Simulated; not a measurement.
# Hf2Ge2O8, a composed functional: a self-consistent calculation at fixed positions

Program: an electronic-structure code (development build), plane waves with its own PAW datasets. The cell is a known structure type with other elements put in, at an estimated volume. It was generated, and needn't be a real material.

## Input

Lengths are in Å, energies in eV and positions fractional. Keys for the starting density, mixing and convergence are left out.

```yaml
crystal:
  lattice:
    - [-3.344713, 3.344713, 3.034643]
    - [3.344713, -3.344713, 3.034643]
    - [3.344713, 3.344713, -3.034643]
  atoms:
    - { symbol: Hf, position: [0.875, 0.125, 0.75] }
    - { symbol: Hf, position: [0.125, 0.875, 0.25] }
    - { symbol: Ge, position: [0.375, 0.625, 0.75] }
    - { symbol: Ge, position: [0.625, 0.375, 0.25] }
    - { symbol: O, position: [0.2603, 0.1948, 0.0655] }
    - { symbol: O, position: [0.1948, 0.6293, 0.9345] }
    - { symbol: O, position: [0.6293, 0.1948, 0.4345] }
    - { symbol: O, position: [0.1948, 0.2603, 0.5655] }
    - { symbol: O, position: [0.7397, 0.8052, 0.9345] }
    - { symbol: O, position: [0.8052, 0.7397, 0.4345] }
    - { symbol: O, position: [0.3707, 0.8052, 0.5655] }
    - { symbol: O, position: [0.8052, 0.3707, 0.0655] }
kpoints:
  mp_grid: { grid: [4, 4, 4], shift: [0.5, 0.5, 0.5] }
magnetization:
  spin_polarized: false
scf:
  occupations: { method: gaussian, width: 0.1609 }
  lower_state_search: "off"
hamiltonian:
  pseudopotentials: { kind: paw }
  xc: { exchange: rpbe, correlation: lyp }
basis:
  ecutwfc: 420
```

## Result

- Free energy: -44613.5401 eV per cell, -3717.7950 eV per atom (its zero depends on the PAW datasets)
- Energy extrapolated to zero smearing: -44613.5401 eV per cell
- Valence electrons: 128
- k-points at the start of the run: 11
- Spin: not polarised

Electrons near each atom are the smooth valence density's integral over a sphere (radii in Å: Hf 1.40, Ge 1.40, O 0.95). The spheres may overlap, only waves up to 11 Å⁻¹ are summed, and the values aren't ionic charges.

| Atom | Electrons |
|---|---|
| Hf 1 | 24.01 |
| Hf 2 | 24.01 |
| Ge 3 | 16.58 |
| Ge 4 | 16.58 |
| O 5 | 5.93 |
| O 6 | 5.93 |
| O 7 | 5.93 |
| O 8 | 5.93 |
| O 9 | 5.93 |
| O 10 | 5.93 |
| O 11 | 5.93 |
| O 12 | 5.93 |

Long-wave Fourier components of the smooth valence density, as the integral over the cell of the density times exp(-iG·r), in electrons:

| h k l | d, Å | Re | Im |
|---|---|---|---|
| 0 1 0 | 4.495 | 13.0 | 0.00 |
| 0 1 -1 | 4.495 | -13.0 | 0.00 |
| 1 0 0 | 4.495 | 13.0 | 0.00 |
| 1 0 -1 | 4.495 | 13.0 | 0.00 |
| 1 -1 -1 | 3.345 | 62.9 | 0.00 |
| 1 -1 1 | 3.345 | -62.9 | 0.00 |
| 0 1 1 | 2.683 | -0.24 | 0.00 |
| 0 1 -2 | 2.683 | 0.24 | 0.00 |
| 1 0 1 | 2.683 | 0.24 | 0.00 |
| 1 0 -2 | 2.683 | 0.24 | 0.00 |
| 1 -2 0 | 2.683 | 0.24 | 0.00 |
| 1 -2 1 | 2.683 | 0.24 | 0.00 |
| 2 -1 0 | 2.683 | 0.24 | 0.00 |
| 2 -1 -1 | 2.683 | -0.24 | 0.00 |

This state isn't known to be the ground state.
